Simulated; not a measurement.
# Bi2Ru2, PBE: a self-consistent calculation at fixed positions

Program: an electronic-structure code (development build), plane waves with its own PAW datasets. The cell is a known structure type with other elements put in, then strained and with its atoms displaced. It was generated, and needn't be a real material.

## Input

Lengths are in Å, energies in eV and positions fractional. Keys for the starting density, mixing and convergence are left out.

```yaml
crystal:
  lattice:
    - [4.081617, -0.015013, -0.012995]
    - [-2.05381, 3.484811, -0.015452]
    - [-0.018115, -0.03533, 5.646969]
  atoms:
    - { symbol: Bi, position: [0.37901, 0.686893, 0.251707] }
    - { symbol: Bi, position: [0.62147, 0.307459, 0.733552] }
    - { symbol: Ru, position: [0.023898, 0.023277, 0.990341] }
    - { symbol: Ru, position: [0.946815, 0.976411, 0.494066] }
kpoints:
  mp_grid: { grid: [5, 5, 3], shift: [0.5, 0.0, 0.5] }
magnetization:
  spin_polarized: false
scf:
  occupations: { method: fermi_dirac }
  lower_state_search: "off"
hamiltonian:
  pseudopotentials: { kind: paw }
  xc: pbe
basis:
  ecutwfc: 420
```

## Result

- Free energy: -36548.2954 eV per cell, -9137.0738 eV per atom (its zero depends on the PAW datasets)
- Energy extrapolated to zero smearing: -36548.2426 eV per cell
- Valence electrons: 62
- k-points at the start of the run: 38
- Spin: not polarised

Electrons near each atom are the smooth valence density's integral over a sphere (radii in Å: Bi 1.40, Ru 1.40). The spheres may overlap, only waves up to 11 Å⁻¹ are summed, and the values aren't ionic charges.

| Atom | Electrons |
|---|---|
| Bi 1 | 13.13 |
| Bi 2 | 13.09 |
| Ru 3 | 15.29 |
| Ru 4 | 15.47 |

Long-wave Fourier components of the smooth valence density, as its integral over the cell times exp(-iG·r), in electrons:

| h k l | d, Å | Re | Im |
|---|---|---|---|
| 0 0 1 | 5.646 | -1.40 | 0.26 |
| 1 -1 0 | 3.531 | 15.0 | 2.15 |
| 1 0 0 | 3.509 | 8.03 | 2.01 |
| 0 1 0 | 3.477 | 14.9 | -0.10 |
| 1 0 -1 | 2.996 | 11.6 | -5.50 |
| 1 -1 1 | 2.995 | 15.1 | -1.23 |
| 1 -1 -1 | 2.993 | -14.1 | -1.16 |
| 0 1 -1 | 2.978 | -14.3 | -2.69 |
| 1 0 1 | 2.964 | -9.41 | -4.89 |
| 0 1 1 | 2.944 | 14.7 | -1.68 |
| 0 0 2 | 2.823 | 3.67 | 0.44 |
| 1 0 -2 | 2.212 | 19.7 | -0.63 |
| 1 -1 2 | 2.206 | 16.0 | 2.78 |
| 0 1 -2 | 2.205 | 18.2 | -1.70 |

This state isn't known to be the ground state.
